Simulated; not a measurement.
# Ba3Cd2Sb4, PBE: a self-consistent calculation at fixed positions

Program: an electronic-structure code (development build), plane waves with its own PAW datasets. The cell is strained, with displaced atoms. It was generated, and needn't be a real material.

## Input

Lengths are in Å, energies in eV and positions fractional. Keys for the starting density, mixing and convergence are left out.

```yaml
crystal:
  lattice:
    - [-0.001648, 4.900526, 0.071683]
    - [8.885513, -2.453283, -0.131561]
    - [2.970599, -0.105742, -6.969409]
  atoms:
    - { symbol: Ba, position: [0.130351, 0.294162, 0.410223] }
    - { symbol: Ba, position: [0.866516, 0.719791, 0.578287] }
    - { symbol: Ba, position: [0.028784, 0.000483, 0.999427] }
    - { symbol: Cd, position: [0.320407, 0.651652, 0.977802] }
    - { symbol: Cd, position: [0.665936, 0.344021, 0.033784] }
    - { symbol: Sb, position: [0.213955, 0.416312, 0.814156] }
    - { symbol: Sb, position: [0.773111, 0.575285, 0.193839] }
    - { symbol: Sb, position: [0.511709, 0.997491, 0.699955] }
    - { symbol: Sb, position: [0.490032, 0.011949, 0.309061] }
kpoints:
  mp_grid: { grid: [4, 3, 3], shift: [0.5, 0.0, 0.0] }
magnetization:
  spin_polarized: false
scf:
  occupations: { method: fermi_dirac }
  lower_state_search: "off"
hamiltonian:
  pseudopotentials: { kind: paw }
  xc: pbe
basis:
  ecutwfc: 420
```

## Result

- Free energy: -60302.1228 eV per cell, -6700.2359 eV per atom (its zero depends on the PAW datasets)
- Energy extrapolated to zero smearing: -60302.1028 eV per cell
- Valence electrons: 130
- k-points at the start of the run: 18
- Spin: not polarised

Electrons near each atom are the smooth valence density's integral over a sphere (radii in Å: Ba 1.40, Cd 1.40, Sb 1.40). The spheres may overlap, only waves up to 11 Å⁻¹ are summed, and the values aren't ionic charges.

| Atom | Electrons |
|---|---|
| Ba 1 | 7.38 |
| Ba 2 | 7.36 |
| Ba 3 | 7.42 |
| Cd 4 | 18.79 |
| Cd 5 | 18.82 |
| Sb 6 | 13.22 |
| Sb 7 | 13.25 |
| Sb 8 | 13.16 |
| Sb 9 | 13.18 |

Long-wave Fourier components of the smooth valence density, as its integral over the cell times exp(-iG·r), in electrons:

| h k l | d, Å | Re | Im |
|---|---|---|---|
| 0 1 0 | 8.135 | -13.5 | -1.62 |
| 0 0 1 | 6.935 | 31.3 | -1.76 |
| 0 1 1 | 6.796 | -29.3 | 1.22 |
| 1 0 0 | 4.705 | -20.5 | -1.41 |
| 1 -1 0 | 4.676 | -18.8 | -1.63 |
| 0 1 -1 | 4.465 | -24.4 | -2.27 |
| 0 2 1 | 4.355 | -12.0 | -0.08 |
| 1 -1 -1 | 4.165 | 18.2 | -0.39 |
| 0 2 0 | 4.068 | 18.5 | -0.17 |
| 1 0 1 | 4.063 | 13.2 | -1.32 |
| 0 1 2 | 3.786 | -8.46 | 2.60 |
| 1 0 -1 | 3.744 | -25.3 | -3.29 |
| 1 -2 -1 | 3.672 | 30.3 | 1.59 |
| 1 1 0 | 3.656 | -7.11 | 0.93 |

This state isn't known to be the ground state.
